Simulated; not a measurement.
# Pd2ZnSnS4, a composed functional: a self-consistent calculation at fixed positions

Program: an electronic-structure code (development build), plane waves with its own PAW datasets. The cell is a known structure type with other elements put in, then strained and with its atoms displaced. It was generated, and needn't be a real material.

## Input

Lengths are in Å, energies in eV and positions fractional. Keys for the starting density, mixing and convergence are left out.

```yaml
crystal:
  lattice:
    - [-0.001511, 5.332578, -0.016647]
    - [5.418597, -0.001511, 0.018843]
    - [2.689732, 2.682151, -5.377273]
  atoms:
    - { symbol: Pd, position: [0.119049, 0.047902, 0.933341] }
    - { symbol: Pd, position: [0.714902, 0.23297, 0.503969] }
    - { symbol: Zn, position: [0.236531, 0.80451, 0.491515] }
    - { symbol: Sn, position: [0.481246, 0.517415, 0.990207] }
    - { symbol: S, position: [0.336864, 0.831885, 0.749521] }
    - { symbol: S, position: [0.129092, 0.137104, 0.256715] }
    - { symbol: S, position: [0.915506, 0.424997, 0.730384] }
    - { symbol: S, position: [0.640809, 0.623767, 0.256529] }
kpoints:
  mp_grid: { grid: [4, 4, 4], shift: [0.5, 0.0, 0.5] }
magnetization:
  spin_polarized: false
scf:
  occupations: { method: cold, width: 0.1521 }
  lower_state_search: "off"
hamiltonian:
  pseudopotentials: { kind: paw }
  xc: { exchange: r2scan, correlation: pbe }
basis:
  ecutwfc: 500
```

## Result

- Free energy: -26958.3083 eV per cell, -3369.7885 eV per atom (its zero depends on the PAW datasets)
- Energy extrapolated to zero smearing: -26958.3108 eV per cell
- Valence electrons: 86
- k-points at the start of the run: 32
- Spin: not polarised

Electrons near each atom are the smooth valence density's integral over a sphere (radii in Å: Pd 1.40, Zn 1.40, Sn 1.40, S 1.32). The spheres may overlap, only waves up to 11 Å⁻¹ are summed, and the values aren't ionic charges.

| Atom | Electrons |
|---|---|
| Pd 1 | 17.59 |
| Pd 2 | 17.40 |
| Zn 3 | 12.04 |
| Sn 4 | 12.55 |
| S 5 | 6.20 |
| S 6 | 5.76 |
| S 7 | 5.50 |
| S 8 | 5.44 |

Long-wave Fourier components of the smooth valence density, as its integral over the cell times exp(-iG·r), in electrons:

| h k l | d, Å | Re | Im |
|---|---|---|---|
| 0 0 1 | 5.378 | -1.46 | 6.84 |
| 0 1 0 | 4.853 | 6.54 | -7.08 |
| 0 1 1 | 4.826 | -1.58 | 6.31 |
| 1 0 1 | 4.790 | 6.37 | -10.4 |
| 1 0 0 | 4.766 | -0.42 | -8.19 |
| 1 -1 0 | 3.802 | -0.55 | -9.49 |
| 1 1 1 | 3.800 | -2.37 | -8.27 |
| 1 -1 1 | 3.118 | 39.6 | -4.09 |
| 1 1 0 | 3.104 | 33.1 | -19.0 |
| 1 1 2 | 3.103 | 40.3 | 11.1 |
| 1 -1 -1 | 3.091 | 35.8 | 8.05 |
| 0 1 -1 | 3.000 | -2.33 | -1.41 |
| 1 0 2 | 2.984 | 2.74 | 2.64 |
| 0 1 2 | 2.981 | 5.50 | 2.02 |

This state isn't known to be the ground state.
